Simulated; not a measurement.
# MoTe4, a composed functional: a self-consistent calculation at fixed positions

Program: an electronic-structure code (development build), plane waves with its own PAW datasets. The cell is a crystal's, with a point defect. It was generated, and needn't be a real material.

## Input

Lengths are in Å, energies in eV and positions fractional. Keys for the starting density, mixing and convergence are left out.

```yaml
crystal:
  lattice:
    - [1.707913, 2.990927, 0.0261]
    - [-1.815414, 3.052992, 0.024396]
    - [0.006767, 0.115794, 14.604136]
  atoms:
    - { symbol: Mo, position: [0.332476, 0.358933, 0.258288] }
    - { symbol: Te, position: [0.339648, 0.260464, 0.610799] }
    - { symbol: Te, position: [0.703053, 0.662236, 0.146499] }
    - { symbol: Te, position: [0.322404, 0.384791, 0.885168] }
    - { symbol: Te, position: [0.675028, 0.632609, 0.371494] }
kpoints:
  mp_grid: { grid: [6, 6, 2], shift: [0.5, 0.0, 0.0] }
magnetization:
  spin_polarized: false
scf:
  occupations: { method: cold, width: 0.1328 }
  lower_state_search: "off"
hamiltonian:
  pseudopotentials: { kind: paw }
  xc: { exchange: { rpbe: 0.52, rpw86: 0.48 }, correlation: lyp }
basis:
  ecutwfc: 420
```

## Result

- Free energy: -32996.0564 eV per cell, -6599.2113 eV per atom (its zero depends on the PAW datasets)
- Energy extrapolated to zero smearing: -32996.0560 eV per cell
- Valence electrons: 78
- k-points at the start of the run: 36
- Spin: not polarised

Electrons near each atom are the smooth valence density's integral over a sphere (radii in Å: Mo 1.40, Te 1.40). The spheres may overlap, only waves up to 11 Å⁻¹ are summed, and the values aren't ionic charges.

| Atom | Electrons |
|---|---|
| Mo 1 | 13.08 |
| Te 2 | 13.85 |
| Te 3 | 14.40 |
| Te 4 | 13.85 |
| Te 5 | 14.39 |

Long-wave Fourier components of the smooth valence density, as its integral over the cell times exp(-iG·r), in electrons:

| h k l | d, Å | Re | Im |
|---|---|---|---|
| 0 0 1 | 14.603 | -2.30 | -16.9 |
| 0 0 2 | 7.301 | -12.5 | 1.91 |
| 0 0 3 | 4.867 | -1.34 | 19.2 |
| 0 0 4 | 3.651 | -31.6 | 1.69 |
| 0 1 0 | 3.090 | -24.5 | -6.77 |
| 0 1 1 | 3.028 | 12.4 | 11.4 |
| 1 1 0 | 3.020 | -22.6 | 5.97 |
| 0 1 -1 | 3.019 | -18.7 | -5.60 |
| 1 0 0 | 2.997 | -20.0 | -5.70 |
| 1 1 1 | 2.967 | -11.5 | 7.62 |
| 1 1 -1 | 2.948 | 16.6 | 0.28 |
| 1 0 1 | 2.941 | 19.1 | 2.92 |
| 1 0 -1 | 2.930 | -14.6 | -3.35 |
| 0 0 5 | 2.921 | 3.25 | 2.03 |

This state isn't known to be the ground state.
